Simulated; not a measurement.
# Fe4Pr2Ge4, PBE: a self-consistent calculation at fixed positions

Program: an electronic-structure code (development build), plane waves with its own PAW datasets. The cell is disordered. It was generated, and needn't be a real material.

## Input

Lengths are in Å, energies in eV and positions fractional. Keys for the starting density, mixing and convergence are left out.

```yaml
crystal:
  lattice:
    - [6.804485, 0.71835, -0.315534]
    - [0.02074, 4.618302, -0.973381]
    - [-0.073373, -0.01315, 5.933022]
  atoms:
    - { symbol: Fe, position: [0.335238, 0.778491, 0.733733] }
    - { symbol: Fe, position: [0.597146, 0.457297, 0.469618] }
    - { symbol: Fe, position: [0.426898, 0.2748, 0.768503] }
    - { symbol: Fe, position: [0.708678, 0.885405, 0.755213] }
    - { symbol: Pr, position: [0.0309, 0.237339, 0.936414] }
    - { symbol: Pr, position: [0.792497, 0.843543, 0.243947] }
    - { symbol: Ge, position: [0.956747, 0.371995, 0.486625] }
    - { symbol: Ge, position: [0.356183, 0.536703, 0.161645] }
    - { symbol: Ge, position: [0.396155, 0.024239, 0.130864] }
    - { symbol: Ge, position: [0.182647, 0.946214, 0.402192] }
kpoints:
  mp_grid: { grid: [3, 4, 3], shift: [0.5, 0.5, 0.5] }
magnetization:
  spin_polarized: false
scf:
  occupations: { method: fermi_dirac }
  lower_state_search: "off"
hamiltonian:
  pseudopotentials: { kind: paw }
  xc: pbe
basis:
  ecutwfc: 420
```

## Result

- Free energy: -48964.9707 eV per cell, -4896.4971 eV per atom (its zero depends on the PAW datasets)
- Energy extrapolated to zero smearing: -48964.4605 eV per cell
- Valence electrons: 146
- k-points at the start of the run: 18
- Spin: not polarised

Electrons near each atom are the smooth valence density's integral over a sphere (radii in Å: Fe 1.40, Pr 1.40, Ge 1.40). The spheres may overlap, only waves up to 11 Å⁻¹ are summed, and the values aren't ionic charges.

| Atom | Electrons |
|---|---|
| Fe 1 | 15.71 |
| Fe 2 | 15.64 |
| Fe 3 | 15.67 |
| Fe 4 | 15.44 |
| Pr 5 | 10.55 |
| Pr 6 | 10.57 |
| Ge 7 | 13.10 |
| Ge 8 | 13.34 |
| Ge 9 | 13.44 |
| Ge 10 | 13.32 |

Long-wave Fourier components of the smooth valence density, as the integral over the cell of the density times exp(-iG·r), in electrons:

| h k l | d, Å | Re | Im |
|---|---|---|---|
| 1 0 0 | 6.799 | -24.0 | -14.3 |
| 0 0 1 | 5.800 | -11.5 | 6.53 |
| 0 1 0 | 4.590 | 6.07 | 0.22 |
| 1 0 -1 | 4.491 | -3.36 | -1.87 |
| 1 0 1 | 4.337 | -11.0 | -22.1 |
| 0 1 -1 | 4.019 | 11.3 | -5.15 |
| 1 1 0 | 4.008 | 2.72 | -11.3 |
| 1 1 -1 | 3.653 | -10.6 | 22.8 |
| 1 -1 0 | 3.629 | 6.56 | 1.53 |
| 2 0 0 | 3.399 | -2.19 | 21.3 |
| 1 -1 1 | 3.293 | -8.28 | 12.6 |
| 0 1 1 | 3.288 | 14.1 | 4.22 |
| 1 1 1 | 3.028 | -22.8 | 8.77 |
| 2 0 -1 | 2.979 | -0.14 | 20.1 |

This state isn't known to be the ground state. Spin polarisation was switched off, and a magnetic state may lie much lower.
